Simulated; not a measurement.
# Ir4Ge4Ce2, r2SCAN: a self-consistent calculation at fixed positions

Program: an electronic-structure code (development build), plane waves with its own PAW datasets. The cell is strained, with displaced atoms. It was generated, and needn't be a real material.

## Input

Lengths are in Å, energies in eV and positions fractional. Keys for the starting density, mixing and convergence are left out.

```yaml
crystal:
  lattice:
    - [4.00992, 0.046344, -0.010062]
    - [0.046344, 4.356068, 0.058463]
    - [-0.023944, 0.139124, 10.141291]
  atoms:
    - { symbol: Ir, position: [0.002382, 0.017349, 0.009532] }
    - { symbol: Ir, position: [0.469532, 0.495214, 0.008469] }
    - { symbol: Ge, position: [0.00211, 0.533732, 0.863558] }
    - { symbol: Ge, position: [0.514114, 0.003548, 0.139963] }
    - { symbol: Ce, position: [0.995904, 0.501592, 0.244381] }
    - { symbol: Ce, position: [0.502927, 0.969845, 0.738546] }
    - { symbol: Ge, position: [0.99738, 0.00346, 0.506248] }
    - { symbol: Ge, position: [0.476384, 0.50414, 0.491616] }
    - { symbol: Ir, position: [0.030549, 0.461549, 0.626837] }
    - { symbol: Ir, position: [0.484373, 0.981324, 0.380218] }
kpoints:
  mp_grid: { grid: [5, 4, 2], shift: [0.0, 0.0, 0.5] }
magnetization:
  spin_polarized: false
scf:
  occupations: { method: fermi_dirac }
  lower_state_search: standard
hamiltonian:
  pseudopotentials: { kind: paw }
  xc: r2scan
basis:
  ecutwfc: 500
```

## Result

- Free energy: -78193.1239 eV per cell, -7819.3124 eV per atom (its zero depends on the PAW datasets)
- Energy extrapolated to zero smearing: -78192.9603 eV per cell
- Valence electrons: 148
- k-points at the start of the run: 20
- Spin: not polarised

Electrons near each atom are the smooth valence density's integral over a sphere (radii in Å: Ir 1.40, Ge 1.40, Ce 1.40). The spheres may overlap, only waves up to 11 Å⁻¹ are summed, and the values aren't ionic charges.

| Atom | Electrons |
|---|---|
| Ir 1 | 16.15 |
| Ir 2 | 16.14 |
| Ge 3 | 13.45 |
| Ge 4 | 13.63 |
| Ce 5 | 9.34 |
| Ce 6 | 9.31 |
| Ge 7 | 13.59 |
| Ge 8 | 13.62 |
| Ir 9 | 16.43 |
| Ir 10 | 16.45 |

Long-wave Fourier components of the smooth valence density, as its integral over the cell times exp(-iG·r), in electrons:

| h k l | d, Å | Re | Im |
|---|---|---|---|
| 0 0 1 | 10.138 | -0.70 | -1.71 |
| 0 0 2 | 5.069 | 31.9 | -4.59 |
| 0 1 0 | 4.354 | 0.35 | 0.25 |
| 0 1 1 | 4.041 | -1.53 | -19.3 |
| 1 0 0 | 4.009 | 0.22 | -6.56 |
| 0 1 -1 | 3.962 | -1.34 | 20.3 |
| 1 0 -1 | 3.735 | -0.03 | -19.6 |
| 1 0 1 | 3.721 | 2.97 | 23.5 |
| 0 0 3 | 3.380 | -0.43 | -4.52 |
| 0 1 2 | 3.348 | -5.84 | -3.39 |
| 0 1 -2 | 3.259 | 6.87 | -1.71 |
| 1 0 -2 | 3.153 | -0.18 | -0.97 |
| 1 0 2 | 3.136 | -0.29 | -6.60 |
| 1 1 0 | 2.983 | -8.67 | 1.87 |

This state isn't known to be the ground state.
